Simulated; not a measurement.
# Si2Co2Lu, PBE: a self-consistent calculation at fixed positions

Program: an electronic-structure code (development build), plane waves with its own PAW datasets. The cell is disordered. It was generated, and needn't be a real material.

## Input

Lengths are in Å, energies in eV and positions fractional. Keys for the starting density, mixing and convergence are left out.

```yaml
crystal:
  lattice:
    - [4.583254, -0.759122, -0.324498]
    - [0.357707, 4.047746, -1.053288]
    - [0.463575, -0.4974, 4.312708]
  atoms:
    - { symbol: Si, position: [0.533969, 0.737973, 0.503246] }
    - { symbol: Si, position: [0.813634, 0.761091, 0.075793] }
    - { symbol: Co, position: [0.03811, 0.808206, 0.56005] }
    - { symbol: Co, position: [0.794842, 0.276242, 0.504421] }
    - { symbol: Lu, position: [0.303629, 0.425092, 0.912519] }
kpoints:
  mp_grid: { grid: [4, 5, 5], shift: [0.0, 0.5, 0.0] }
magnetization:
  spin_polarized: false
scf:
  occupations: { method: fermi_dirac }
  lower_state_search: "off"
hamiltonian:
  pseudopotentials: { kind: paw }
  xc: pbe
basis:
  ecutwfc: 420
```

## Result

- Free energy: -26257.0130 eV per cell, -5251.4026 eV per atom (its zero depends on the PAW datasets)
- Energy extrapolated to zero smearing: -26256.9229 eV per cell
- Valence electrons: 67
- k-points at the start of the run: 51
- Spin: not polarised

Electrons near each atom are the smooth valence density's integral over a sphere (radii in Å: Si 1.40, Co 1.39, Lu 1.40). The spheres may overlap, only waves up to 11 Å⁻¹ are summed, and the values aren't ionic charges.

| Atom | Electrons |
|---|---|
| Si 1 | 3.86 |
| Si 2 | 3.76 |
| Co 3 | 17.08 |
| Co 4 | 16.93 |
| Lu 5 | 23.09 |

Long-wave Fourier components of the smooth valence density, as its integral over the cell times exp(-iG·r), in electrons:

| h k l | d, Å | Re | Im |
|---|---|---|---|
| 1 0 0 | 4.646 | 10.3 | -6.27 |
| 0 0 1 | 4.089 | -10.9 | 15.2 |
| 0 1 0 | 3.931 | -14.8 | -5.78 |
| 0 1 -1 | 3.506 | -17.2 | 1.27 |
| 1 0 1 | 3.128 | -8.57 | -21.5 |
| 1 -1 0 | 3.061 | 2.88 | 1.58 |
| 1 0 -1 | 3.015 | -28.1 | -24.0 |
| 1 1 0 | 2.945 | 15.2 | 21.2 |
| 1 -1 1 | 2.893 | 20.0 | 24.8 |
| 1 1 -1 | 2.712 | -7.69 | 8.64 |
| 0 1 1 | 2.442 | -12.9 | -10.1 |
| 2 0 0 | 2.323 | -10.7 | 9.79 |
| 1 -1 -1 | 2.164 | 18.5 | 10.8 |
| 1 1 1 | 2.160 | -26.0 | 9.78 |

This state isn't known to be the ground state.
